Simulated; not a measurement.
# Si2Ca2, a composed functional: a self-consistent calculation at fixed positions

Program: an electronic-structure code (development build), plane waves with its own PAW datasets. The cell is strained, with displaced atoms. It was generated, and needn't be a real material.

## Input

Lengths are in Å, energies in eV and positions fractional. Keys for the starting density, mixing and convergence are left out.

```yaml
crystal:
  lattice:
    - [-3.961385, 0.001552, 0.002097]
    - [0.001821, -4.647164, 0.001822]
    - [-0.003805, 2.321439, 5.467189]
  atoms:
    - { symbol: Si, position: [0.790797, 0.063871, 0.110423] }
    - { symbol: Si, position: [0.332131, 0.968287, 0.844754] }
    - { symbol: Ca, position: [0.736174, 0.399177, 0.73705] }
    - { symbol: Ca, position: [0.218576, 0.618319, 0.29012] }
kpoints:
  mp_grid: { grid: [3, 3, 2], shift: [0, 0, 0] }
magnetization:
  spin_polarized: false
scf:
  occupations: { method: fermi_dirac }
hamiltonian:
  pseudopotentials: { kind: paw }
  xc:
    exchange: pbe
    correlation: pbe
    exx: [{ coeff: 0.204, omega: 0.827 }, { coeff: 0.033 }]
basis:
  ecutwfc: 420
```

## Result

The hybrid ran on the mesh above. Its free energy and density were then corrected to a 5×4×4 mesh, by adding the change that a PBE run showed between the two meshes.

- Free energy: -4908.6751 eV per cell, -1227.1688 eV per atom (its zero depends on the PAW datasets)
- Valence electrons: 28
- k-points at the start of the run: 10
- Spin: not polarised

Electrons near each atom are the smooth valence density's integral over a sphere (radii in Å: Si 1.40, Ca 1.40). The spheres may overlap, only waves up to 11 Å⁻¹ are summed, and the values aren't ionic charges.

| Atom | Electrons |
|---|---|
| Si 1 | 3.31 |
| Si 2 | 3.34 |
| Ca 3 | 8.48 |
| Ca 4 | 8.42 |

Long-wave Fourier components of the smooth valence density, as its integral over the cell times exp(-iG·r), in electrons:

| h k l | d, Å | Re | Im |
|---|---|---|---|
| 0 0 1 | 5.468 | 1.13 | 0.78 |
| 0 1 0 | 4.278 | -6.87 | 0.17 |
| 0 1 -1 | 4.276 | -3.48 | -1.12 |
| 1 0 0 | 3.961 | 0.24 | 0.32 |
| 1 0 1 | 3.210 | -9.85 | -1.12 |
| 1 0 -1 | 3.206 | 9.20 | 3.82 |
| 1 -1 1 | 2.908 | 9.90 | 0.88 |
| 1 -1 0 | 2.907 | -8.05 | -1.18 |
| 1 1 0 | 2.906 | 6.70 | 0.36 |
| 1 1 -1 | 2.904 | -10.6 | -0.88 |
| 0 1 1 | 2.869 | 8.77 | -1.12 |
| 0 1 -2 | 2.867 | 10.4 | 1.05 |
| 0 0 2 | 2.734 | -9.94 | 1.59 |
| 1 1 1 | 2.324 | 6.43 | -0.14 |

This state isn't known to be the ground state.
